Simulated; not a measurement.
# Yb8Zr6Ir2, PBE: a self-consistent calculation at fixed positions

Program: an electronic-structure code (development build), plane waves with its own PAW datasets. The cell is disordered. It was generated, and needn't be a real material.

## Input

Lengths are in Å, energies in eV and positions fractional. Keys for the starting density, mixing and convergence are left out.

```yaml
crystal:
  lattice:
    - [8.058286, 0.115547, -0.083293]
    - [1.022051, 5.875909, -2.009286]
    - [-0.838817, 1.295364, 6.667014]
  atoms:
    - { symbol: Yb, position: [0.757511, 0.910439, 0.425688] }
    - { symbol: Yb, position: [0.633892, 0.958536, 0.812772] }
    - { symbol: Yb, position: [0.649592, 0.33433, 0.184456] }
    - { symbol: Yb, position: [0.439857, 0.634777, 0.453643] }
    - { symbol: Yb, position: [0.472731, 0.407279, 0.797848] }
    - { symbol: Yb, position: [0.421416, 0.171629, 0.399349] }
    - { symbol: Yb, position: [0.201203, 0.297069, 0.050629] }
    - { symbol: Yb, position: [0.772622, 0.507992, 0.660811] }
    - { symbol: Zr, position: [0.987093, 0.819199, 0.818548] }
    - { symbol: Zr, position: [0.149797, 0.472355, 0.575714] }
    - { symbol: Zr, position: [0.097438, 0.800195, 0.32985] }
    - { symbol: Zr, position: [0.282817, 0.943832, 0.748814] }
    - { symbol: Zr, position: [0.84328, 0.625127, 0.077142] }
    - { symbol: Zr, position: [0.48901, 0.800015, 0.106472] }
    - { symbol: Ir, position: [0.991003, 0.139891, 0.612368] }
    - { symbol: Ir, position: [0.980088, 0.255277, 0.291688] }
kpoints:
  mp_grid: { grid: [3, 3, 3], shift: [0.0, 0.5, 0.0] }
magnetization:
  spin_polarized: false
scf:
  occupations: { method: fermi_dirac }
  lower_state_search: "off"
hamiltonian:
  pseudopotentials: { kind: paw }
  xc: pbe
basis:
  ecutwfc: 420
```

## Result

- Free energy: -159323.0809 eV per cell, -9957.6926 eV per atom (its zero depends on the PAW datasets)
- Energy extrapolated to zero smearing: -159322.6929 eV per cell
- Valence electrons: 298
- k-points at the start of the run: 14
- Spin: not polarised

Electrons near each atom are the smooth valence density's integral over a sphere (radii in Å: Yb 1.40, Zr 1.40, Ir 1.40). The spheres may overlap, only waves up to 11 Å⁻¹ are summed, and the values aren't ionic charges.

| Atom | Electrons |
|---|---|
| Yb 1 | 22.51 |
| Yb 2 | 22.50 |
| Yb 3 | 22.44 |
| Yb 4 | 22.60 |
| Yb 5 | 22.47 |
| Yb 6 | 22.47 |
| Yb 7 | 22.25 |
| Yb 8 | 22.49 |
| Zr 9 | 10.44 |
| Zr 10 | 10.49 |
| Zr 11 | 10.28 |
| Zr 12 | 10.42 |
| Zr 13 | 10.44 |
| Zr 14 | 10.35 |
| Ir 15 | 16.41 |
| Ir 16 | 16.25 |

Long-wave Fourier components of the smooth valence density, as its integral over the cell times exp(-iG·r), in electrons:

| h k l | d, Å | Re | Im |
|---|---|---|---|
| 1 0 0 | 7.885 | -30.0 | 22.0 |
| 0 0 1 | 6.724 | -33.6 | 3.02 |
| 0 1 0 | 6.136 | -9.90 | -25.2 |
| 1 0 -1 | 5.405 | 4.78 | -2.98 |
| 1 1 0 | 5.275 | -10.5 | 3.41 |
| 1 0 1 | 4.870 | -7.27 | -9.79 |
| 0 1 -1 | 4.870 | 10.5 | -11.8 |
| 1 1 -1 | 4.585 | -16.3 | 4.33 |
| 1 -1 0 | 4.501 | 31.7 | 6.40 |
| 0 1 1 | 4.257 | -26.6 | -13.8 |
| 2 0 0 | 3.943 | 11.6 | -3.03 |
| 1 1 1 | 3.820 | -19.2 | -0.33 |
| 1 -1 1 | 3.809 | 3.72 | -5.23 |
| 1 -1 -1 | 3.676 | -6.49 | -24.1 |

This state isn't known to be the ground state.
